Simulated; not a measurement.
# Cs2Co2Cl6, r2SCAN: a self-consistent calculation at fixed positions

Program: an electronic-structure code (development build), plane waves with its own PAW datasets. The cell is strained, with displaced atoms. It was generated, and needn't be a real material.

## Input

Lengths are in Å, energies in eV and positions fractional. Keys for the starting density, mixing and convergence are left out.

```yaml
crystal:
  lattice:
    - [7.289007, 0.012873, -0.007824]
    - [-3.633355, 6.335244, -0.009484]
    - [-0.006552, -0.012954, 6.117127]
  atoms:
    - { symbol: Cs, position: [0.362279, 0.689826, 0.747854] }
    - { symbol: Cs, position: [0.668707, 0.329083, 0.240792] }
    - { symbol: Co, position: [0.991886, 0.996983, 0.029173] }
    - { symbol: Co, position: [0.012331, 0.004207, 0.536014] }
    - { symbol: Cl, position: [0.181931, 0.866437, 0.295734] }
    - { symbol: Cl, position: [0.318913, 0.152287, 0.708692] }
    - { symbol: Cl, position: [0.140879, 0.291643, 0.210356] }
    - { symbol: Cl, position: [0.835821, 0.156821, 0.760199] }
    - { symbol: Cl, position: [0.696048, 0.823226, 0.242653] }
    - { symbol: Cl, position: [0.828381, 0.658758, 0.716927] }
kpoints:
  mp_grid: { grid: [3, 3, 3], shift: [0.5, 0.0, 0.5] }
magnetization:
  spin_polarized: false
scf:
  occupations: { method: fermi_dirac }
  lower_state_search: "off"
hamiltonian:
  pseudopotentials: { kind: paw }
  xc: r2scan
basis:
  ecutwfc: 500
```

## Result

- Free energy: -28147.9384 eV per cell, -2814.7938 eV per atom (its zero depends on the PAW datasets)
- Energy extrapolated to zero smearing: -28147.7657 eV per cell
- Valence electrons: 94
- k-points at the start of the run: 14
- Spin: not polarised

Electrons near each atom are the smooth valence density's integral over a sphere (radii in Å: Cs 1.40, Co 1.39, Cl 1.28). The spheres may overlap, only waves up to 11 Å⁻¹ are summed, and the values aren't ionic charges.

| Atom | Electrons |
|---|---|
| Cs 1 | 6.68 |
| Cs 2 | 6.67 |
| Co 3 | 16.29 |
| Co 4 | 16.28 |
| Cl 5 | 6.20 |
| Cl 6 | 6.25 |
| Cl 7 | 6.27 |
| Cl 8 | 6.20 |
| Cl 9 | 6.23 |
| Cl 10 | 6.19 |

Long-wave Fourier components of the smooth valence density, as its integral over the cell times exp(-iG·r), in electrons:

| h k l | d, Å | Re | Im |
|---|---|---|---|
| 0 1 0 | 6.342 | 34.2 | -0.59 |
| 1 0 0 | 6.329 | 31.2 | 0.92 |
| 1 -1 0 | 6.310 | 33.1 | -1.46 |
| 0 0 1 | 6.117 | -1.92 | 0.79 |
| 0 1 -1 | 4.412 | 0.50 | -1.69 |
| 1 0 -1 | 4.407 | -0.62 | 4.03 |
| 0 1 1 | 4.393 | -2.86 | -2.07 |
| 1 -1 1 | 4.393 | -1.21 | 4.96 |
| 1 -1 -1 | 4.391 | 1.61 | 6.65 |
| 1 0 1 | 4.390 | 1.40 | 2.46 |
| 1 1 0 | 3.663 | 26.5 | -5.34 |
| 1 -2 0 | 3.651 | 26.8 | -0.57 |
| 2 -1 0 | 3.644 | 26.6 | 0.39 |
| 0 2 0 | 3.171 | 11.1 | -1.59 |

This state isn't known to be the ground state.
